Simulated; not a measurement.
# Ta2O7K2Sr, a composed functional: a self-consistent calculation at fixed positions

Program: an electronic-structure code (development build), plane waves with its own PAW datasets. The cell matches entry 7221278 of the Crystallography Open Database, at 1.034 times its volume per atom.

## Input

Lengths are in Å, energies in eV and positions fractional. Keys for the starting density, mixing and convergence are left out.

```yaml
crystal:
  lattice:
    - [0.0, 4.030131, 0.0]
    - [4.030131, 0.0, 0.0]
    - [2.015065, 2.015065, -11.013649]
  atoms:
    - { symbol: Ta, position: [0.40372, 0.40372, 0.19256] }
    - { symbol: Ta, position: [0.59628, 0.59628, 0.80744] }
    - { symbol: O, position: [0.6798, 0.6798, 0.6404] }
    - { symbol: O, position: [0.3202, 0.3202, 0.3596] }
    - { symbol: O, position: [0.5, 0.5, 0.0] }
    - { symbol: O, position: [0.0862, 0.5862, 0.8276] }
    - { symbol: O, position: [0.5862, 0.0862, 0.8276] }
    - { symbol: O, position: [0.9138, 0.4138, 0.1724] }
    - { symbol: O, position: [0.4138, 0.9138, 0.1724] }
    - { symbol: K, position: [0.1934, 0.1934, 0.6132] }
    - { symbol: K, position: [0.8066, 0.8066, 0.3868] }
    - { symbol: Sr, position: [0.0, 0.0, 0.0] }
kpoints:
  mp_grid: { grid: [5, 5, 2], shift: [0.0, 0.0, 0.0] }
magnetization:
  spin_polarized: false
scf:
  occupations: { method: fermi_dirac }
  lower_state_search: "off"
hamiltonian:
  pseudopotentials: { kind: paw }
  xc:
    exchange: { pbe: { weight: 1.0, kappa: 0.59, mu: 0.1262 } }
    correlation: lda
total_charge: -1
basis:
  ecutwfc: 420
```

## Result

- Free energy: -30326.1266 eV per cell, -2527.1772 eV per atom (its zero depends on the PAW datasets)
- Energy extrapolated to zero smearing: -30326.0905 eV per cell
- Valence electrons: 97
- k-points at the start of the run: 18
- Spin: not polarised

Electrons near each atom are the smooth valence density's integral over a sphere (radii in Å: Ta 1.40, O 0.95, K 1.40, Sr 1.40). The spheres may overlap, only waves up to 11 Å⁻¹ are summed, and the values aren't ionic charges.

| Atom | Electrons |
|---|---|
| Ta 1 | 12.03 |
| Ta 2 | 12.03 |
| O 3 | 5.77 |
| O 4 | 5.77 |
| O 5 | 5.76 |
| O 6 | 5.79 |
| O 7 | 5.79 |
| O 8 | 5.79 |
| O 9 | 5.79 |
| K 10 | 7.88 |
| K 11 | 7.88 |
| Sr 12 | 8.06 |

Long-wave Fourier components of the smooth valence density, as its integral over the cell times exp(-iG·r), in electrons:

| h k l | d, Å | Re | Im |
|---|---|---|---|
| 0 0 1 | 11.014 | 14.6 | 0.00 |
| 0 0 2 | 5.507 | -14.8 | 0.00 |
| 0 1 0 | 3.964 | -13.0 | 0.00 |
| 1 0 0 | 3.964 | -13.0 | 0.00 |
| 0 1 1 | 3.964 | -13.0 | 0.00 |
| 1 0 1 | 3.964 | -13.0 | 0.00 |
| 0 0 3 | 3.671 | -7.90 | 0.00 |
| 0 1 -1 | 3.533 | 3.86 | 0.00 |
| 1 0 -1 | 3.533 | 3.86 | 0.00 |
| 0 1 2 | 3.533 | 3.86 | 0.00 |
| 1 0 2 | 3.533 | 3.86 | 0.00 |
| 0 1 3 | 2.974 | 15.2 | 0.00 |
| 0 1 -2 | 2.974 | 15.2 | 0.00 |
| 1 0 3 | 2.974 | 15.2 | 0.00 |

This state isn't known to be the ground state.
